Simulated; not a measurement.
# V2Na4F8, a composed functional: a self-consistent calculation at fixed positions

Program: an electronic-structure code (development build), plane waves with its own PAW datasets. The cell is a known structure type with other elements put in, at an estimated volume. It was generated, and needn't be a real material.

## Input

Lengths are in Å, energies in eV and positions fractional. Keys for the starting density, mixing and convergence are left out.

```yaml
crystal:
  lattice:
    - [3.37096448, 0.0, 0.0]
    - [0.0, 9.61449786, 0.0]
    - [-0.28360218, 0.0, 5.69679885]
  atoms:
    - { symbol: V, position: [0.0, 0.0, 0.0] }
    - { symbol: V, position: [0.0, 0.5, 0.5] }
    - { symbol: Na, position: [0.5128, 0.1826, 0.4272] }
    - { symbol: Na, position: [0.4872, 0.6826, 0.0728] }
    - { symbol: Na, position: [0.4872, 0.8174, 0.5728] }
    - { symbol: Na, position: [0.5128, 0.3174, 0.9272] }
    - { symbol: F, position: [0.5627, 0.4507, 0.2619] }
    - { symbol: F, position: [0.4373, 0.9507, 0.2381] }
    - { symbol: F, position: [0.4373, 0.5493, 0.7381] }
    - { symbol: F, position: [0.5627, 0.0493, 0.7619] }
    - { symbol: F, position: [0.0061, 0.1922, 0.1367] }
    - { symbol: F, position: [0.9939, 0.6922, 0.3633] }
    - { symbol: F, position: [0.9939, 0.8078, 0.8633] }
    - { symbol: F, position: [0.0061, 0.3078, 0.6367] }
kpoints:
  mp_grid: { grid: [5, 2, 3], shift: [0.0, 0.0, 0.5] }
magnetization:
  spin_polarized: false
scf:
  occupations: { method: gaussian, width: 0.0268 }
  lower_state_search: "off"
hamiltonian:
  pseudopotentials: { kind: paw }
  xc:
    exchange: { pbe: { weight: 1.0, kappa: 1.116, mu: 0.1556 } }
    correlation: { pbe: { weight: 1.0, beta: 0.0889 } }
basis:
  ecutwfc: 420
```

## Result

- Free energy: -18114.5259 eV per cell, -1293.8947 eV per atom (its zero depends on the PAW datasets)
- Energy extrapolated to zero smearing: -18114.5158 eV per cell
- Valence electrons: 118
- k-points at the start of the run: 16
- Spin: not polarised

Electrons near each atom are the smooth valence density's integral over a sphere (radii in Å: V 1.40, Na 1.40, F 0.96). The spheres may overlap, only waves up to 11 Å⁻¹ are summed, and the values aren't ionic charges.

| Atom | Electrons |
|---|---|
| V 1 | 12.32 |
| V 2 | 12.32 |
| Na 3 | 8.34 |
| Na 4 | 8.34 |
| Na 5 | 8.34 |
| Na 6 | 8.34 |
| F 7 | 6.71 |
| F 8 | 6.71 |
| F 9 | 6.71 |
| F 10 | 6.71 |
| F 11 | 6.73 |
| F 12 | 6.73 |
| F 13 | 6.73 |
| F 14 | 6.73 |

Long-wave Fourier components of the smooth valence density, as its integral over the cell times exp(-iG·r), in electrons:

| h k l | d, Å | Re | Im |
|---|---|---|---|
| 0 1 1 | 4.901 | 17.7 | 0.00 |
| 0 1 -1 | 4.901 | 17.7 | 0.00 |
| 0 2 0 | 4.807 | 2.32 | 0.00 |
| 0 2 1 | 3.674 | -7.64 | 0.00 |
| 0 2 -1 | 3.674 | 7.64 | 0.00 |
| 1 0 0 | 3.367 | -7.96 | 0.00 |
| 1 1 0 | 3.178 | 3.83 | 0.00 |
| 1 -1 0 | 3.178 | -3.83 | 0.00 |
| 0 0 2 | 2.848 | 7.58 | 0.00 |
| 1 1 -1 | 2.832 | 36.8 | 0.00 |
| 1 -1 -1 | 2.832 | 36.8 | 0.00 |
| 0 3 1 | 2.793 | 26.7 | 0.00 |
| 0 3 -1 | 2.793 | 26.7 | 0.00 |
| 1 2 0 | 2.758 | 1.24 | 0.00 |

This state isn't known to be the ground state.
